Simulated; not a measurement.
# Pt4Al4Ca4, PBE: a self-consistent calculation at fixed positions

Program: an electronic-structure code (development build), plane waves with its own PAW datasets. The cell is strained, with displaced atoms. It was generated, and needn't be a real material.

## Input

Lengths are in Å, energies in eV and positions fractional. Keys for the starting density, mixing and convergence are left out.

```yaml
crystal:
  lattice:
    - [7.12696, -0.006494, -0.000616]
    - [-0.003888, 4.261417, -0.00172]
    - [-0.000668, -0.003112, 7.69465]
  atoms:
    - { symbol: Pt, position: [0.773504, 0.255605, 0.373519] }
    - { symbol: Pt, position: [0.696688, 0.719447, 0.876306] }
    - { symbol: Pt, position: [0.305279, 0.273209, 0.128579] }
    - { symbol: Pt, position: [0.22248, 0.729515, 0.57996] }
    - { symbol: Al, position: [0.136715, 0.274447, 0.43664] }
    - { symbol: Al, position: [0.358254, 0.699543, 0.935741] }
    - { symbol: Al, position: [0.630636, 0.211608, 0.069293] }
    - { symbol: Al, position: [0.854492, 0.777235, 0.551379] }
    - { symbol: Ca, position: [0.470682, 0.775174, 0.349785] }
    - { symbol: Ca, position: [0.059522, 0.248425, 0.837183] }
    - { symbol: Ca, position: [0.963654, 0.779033, 0.17011] }
    - { symbol: Ca, position: [0.491287, 0.256954, 0.670943] }
kpoints:
  mp_grid: { grid: [3, 4, 3], shift: [0.0, 0.0, 0.5] }
magnetization:
  spin_polarized: false
scf:
  occupations: { method: fermi_dirac }
  lower_state_search: "off"
hamiltonian:
  pseudopotentials: { kind: paw }
  xc: pbe
basis:
  ecutwfc: 420
```

## Result

- Free energy: -59519.2239 eV per cell, -4959.9353 eV per atom (its zero depends on the PAW datasets)
- Energy extrapolated to zero smearing: -59519.1229 eV per cell
- Valence electrons: 124
- k-points at the start of the run: 19
- Spin: not polarised

Electrons near each atom are the smooth valence density's integral over a sphere (radii in Å: Pt 1.40, Al 1.40, Ca 1.40). The spheres may overlap, only waves up to 11 Å⁻¹ are summed, and the values aren't ionic charges.

| Atom | Electrons |
|---|---|
| Pt 1 | 17.12 |
| Pt 2 | 17.07 |
| Pt 3 | 17.19 |
| Pt 4 | 17.25 |
| Al 5 | 2.46 |
| Al 6 | 2.37 |
| Al 7 | 2.37 |
| Al 8 | 2.17 |
| Ca 9 | 8.76 |
| Ca 10 | 8.55 |
| Ca 11 | 8.57 |
| Ca 12 | 8.63 |

Long-wave Fourier components of the smooth valence density, as its integral over the cell times exp(-iG·r), in electrons:

| h k l | d, Å | Re | Im |
|---|---|---|---|
| 0 0 1 | 7.695 | -3.55 | -4.07 |
| 1 0 0 | 7.127 | -6.58 | -3.21 |
| 1 0 -1 | 5.229 | -0.25 | 4.45 |
| 1 0 1 | 5.228 | 1.58 | 1.94 |
| 0 1 0 | 4.261 | -4.92 | -0.42 |
| 0 0 2 | 3.847 | -3.00 | 3.24 |
| 0 1 -1 | 3.729 | 11.3 | 0.09 |
| 0 1 1 | 3.727 | -13.8 | -6.09 |
| 1 -1 0 | 3.660 | 3.31 | 0.62 |
| 1 1 0 | 3.655 | -0.10 | 2.25 |
| 2 0 0 | 3.563 | -21.1 | 1.09 |
| 1 0 -2 | 3.386 | 39.7 | -4.86 |
| 1 0 2 | 3.385 | -38.4 | -5.43 |
| 1 -1 1 | 3.306 | 34.8 | 3.54 |

This state isn't known to be the ground state.
